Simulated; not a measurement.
# Sr2PdO3, r2SCAN: a self-consistent calculation at fixed positions

Program: an electronic-structure code (development build), plane waves with its own PAW datasets. The cell matches entry 1008073 of the Crystallography Open Database, at 0.972 times its volume per atom.

## Input

Lengths are in Å, energies in eV and positions fractional. Keys for the starting density, mixing and convergence are left out.

```yaml
crystal:
  lattice:
    - [-1.96630269, 1.755309, 6.35952808]
    - [1.96630269, -1.755309, 6.35952808]
    - [1.96630269, 1.755309, -6.35952808]
  atoms:
    - { symbol: Sr, position: [0.355, 0.355, 0.0] }
    - { symbol: Sr, position: [0.645, 0.645, 0.0] }
    - { symbol: Pd, position: [0.0, 0.0, 0.0] }
    - { symbol: O, position: [0.0, 0.5, 0.5] }
    - { symbol: O, position: [0.16, 0.16, 0.0] }
    - { symbol: O, position: [0.84, 0.84, 0.0] }
kpoints:
  mp_grid: { grid: [5, 5, 7], shift: [0.0, 0.5, 0.5] }
magnetization:
  spin_polarized: false
scf:
  occupations: { method: fermi_dirac }
  lower_state_search: "off"
hamiltonian:
  pseudopotentials: { kind: paw }
  xc: r2scan
basis:
  ecutwfc: 500
```

## Result

- Free energy: -15807.5885 eV per cell, -2634.5981 eV per atom (its zero depends on the PAW datasets)
- Energy extrapolated to zero smearing: -15807.5863 eV per cell
- Valence electrons: 56
- k-points at the start of the run: 88
- Spin: not polarised

Electrons near each atom are the smooth valence density's integral over a sphere (radii in Å: Sr 1.40, Pd 1.40, O 0.95). The spheres may overlap, only waves up to 11 Å⁻¹ are summed, and the values aren't ionic charges.

| Atom | Electrons |
|---|---|
| Sr 1 | 8.13 |
| Sr 2 | 8.13 |
| Pd 3 | 17.78 |
| O 4 | 5.80 |
| O 5 | 5.68 |
| O 6 | 5.68 |

Long-wave Fourier components of the smooth valence density, as its integral over the cell times exp(-iG·r), in electrons:

| h k l | d, Å | Re | Im |
|---|---|---|---|
| 1 1 -1 | 6.359 | 12.9 | 0.00 |
| 0 1 0 | 3.757 | 6.61 | 0.00 |
| 1 0 -1 | 3.757 | 6.61 | 0.00 |
| 0 1 -1 | 3.384 | 16.0 | 0.00 |
| 1 0 0 | 3.384 | 16.0 | 0.00 |
| 2 2 -2 | 3.180 | 1.97 | 0.00 |
| 1 2 -1 | 2.883 | 6.16 | 0.00 |
| 2 1 -2 | 2.883 | 6.16 | 0.00 |
| 1 2 -2 | 2.704 | 13.8 | 0.00 |
| 2 1 -1 | 2.704 | 13.8 | 0.00 |
| 1 -1 0 | 2.619 | 22.1 | 0.00 |
| 0 0 1 | 2.619 | 22.1 | 0.00 |
| 0 2 -1 | 2.422 | 0.61 | 0.00 |
| 1 1 0 | 2.422 | 0.61 | 0.00 |

This state isn't known to be the ground state.
